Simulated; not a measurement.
# Ru4Ge4Er4, r2SCAN: a self-consistent calculation at fixed positions

Program: an electronic-structure code (development build), plane waves with its own PAW datasets. The cell is a crystal's, with a point defect. It was generated, and needn't be a real material.

## Input

Lengths are in Å, energies in eV and positions fractional. Keys for the starting density, mixing and convergence are left out.

```yaml
crystal:
  lattice:
    - [6.870749, 0.001211, 0.031369]
    - [0.000755, 4.299475, -0.005802]
    - [0.032806, -0.009733, 7.229573]
  atoms:
    - { symbol: Ru, position: [0.357141, 0.262824, 0.4389] }
    - { symbol: Ge, position: [0.153788, 0.732561, 0.936122] }
    - { symbol: Ru, position: [0.848781, 0.216754, 0.049839] }
    - { symbol: Ru, position: [0.670196, 0.758932, 0.534788] }
    - { symbol: Er, position: [0.004117, 0.259721, 0.691859] }
    - { symbol: Er, position: [0.501616, 0.733825, 0.181946] }
    - { symbol: Er, position: [0.522823, 0.274664, 0.83103] }
    - { symbol: Er, position: [0.979753, 0.74044, 0.29908] }
    - { symbol: Ru, position: [0.213062, 0.2258, 0.114086] }
    - { symbol: Ge, position: [0.301281, 0.73696, 0.619525] }
    - { symbol: Ge, position: [0.702291, 0.219224, 0.406296] }
    - { symbol: Ge, position: [0.806448, 0.767092, 0.880335] }
kpoints:
  mp_grid: { grid: [3, 4, 3], shift: [0.5, 0.5, 0.0] }
magnetization:
  spin_polarized: false
scf:
  occupations: { method: fermi_dirac }
  lower_state_search: standard
hamiltonian:
  pseudopotentials: { kind: paw }
  xc: r2scan
basis:
  ecutwfc: 500
```

## Result

- Free energy: -89166.0582 eV per cell, -7430.5048 eV per atom (its zero depends on the PAW datasets)
- Energy extrapolated to zero smearing: -89165.2956 eV per cell
- Valence electrons: 208
- k-points at the start of the run: 18
- Spin: not polarised

Electrons near each atom are the smooth valence density's integral over a sphere (radii in Å: Ru 1.40, Ge 1.40, Er 1.40). The spheres may overlap, only waves up to 11 Å⁻¹ are summed, and the values aren't ionic charges.

| Atom | Electrons |
|---|---|
| Ru 1 | 15.30 |
| Ge 2 | 13.34 |
| Ru 3 | 15.43 |
| Ru 4 | 15.51 |
| Er 5 | 20.13 |
| Er 6 | 20.13 |
| Er 7 | 20.12 |
| Er 8 | 20.15 |
| Ru 9 | 15.36 |
| Ge 10 | 13.28 |
| Ge 11 | 13.67 |
| Ge 12 | 13.48 |

Long-wave Fourier components of the smooth valence density, as the integral over the cell of the density times exp(-iG·r), in electrons:

| h k l | d, Å | Re | Im |
|---|---|---|---|
| 0 0 1 | 7.229 | 3.08 | -1.96 |
| 1 0 0 | 6.870 | -0.29 | 5.77 |
| 1 0 1 | 5.003 | 9.12 | 0.46 |
| 1 0 -1 | 4.958 | 10.5 | -5.39 |
| 0 1 0 | 4.300 | -1.17 | -1.37 |
| 0 1 -1 | 3.700 | -16.3 | 2.10 |
| 0 1 1 | 3.691 | 18.7 | -4.95 |
| 1 1 0 | 3.645 | 1.57 | 7.67 |
| 1 -1 0 | 3.644 | 5.65 | 4.21 |
| 0 0 2 | 3.615 | -2.51 | 2.96 |
| 2 0 0 | 3.435 | 11.6 | 2.66 |
| 1 -1 1 | 3.263 | -2.55 | -8.74 |
| 1 1 1 | 3.258 | 8.35 | 6.59 |
| 1 1 -1 | 3.252 | 7.62 | -7.08 |

This state isn't known to be the ground state. Spin polarisation was switched off, and a magnetic state may lie much lower.
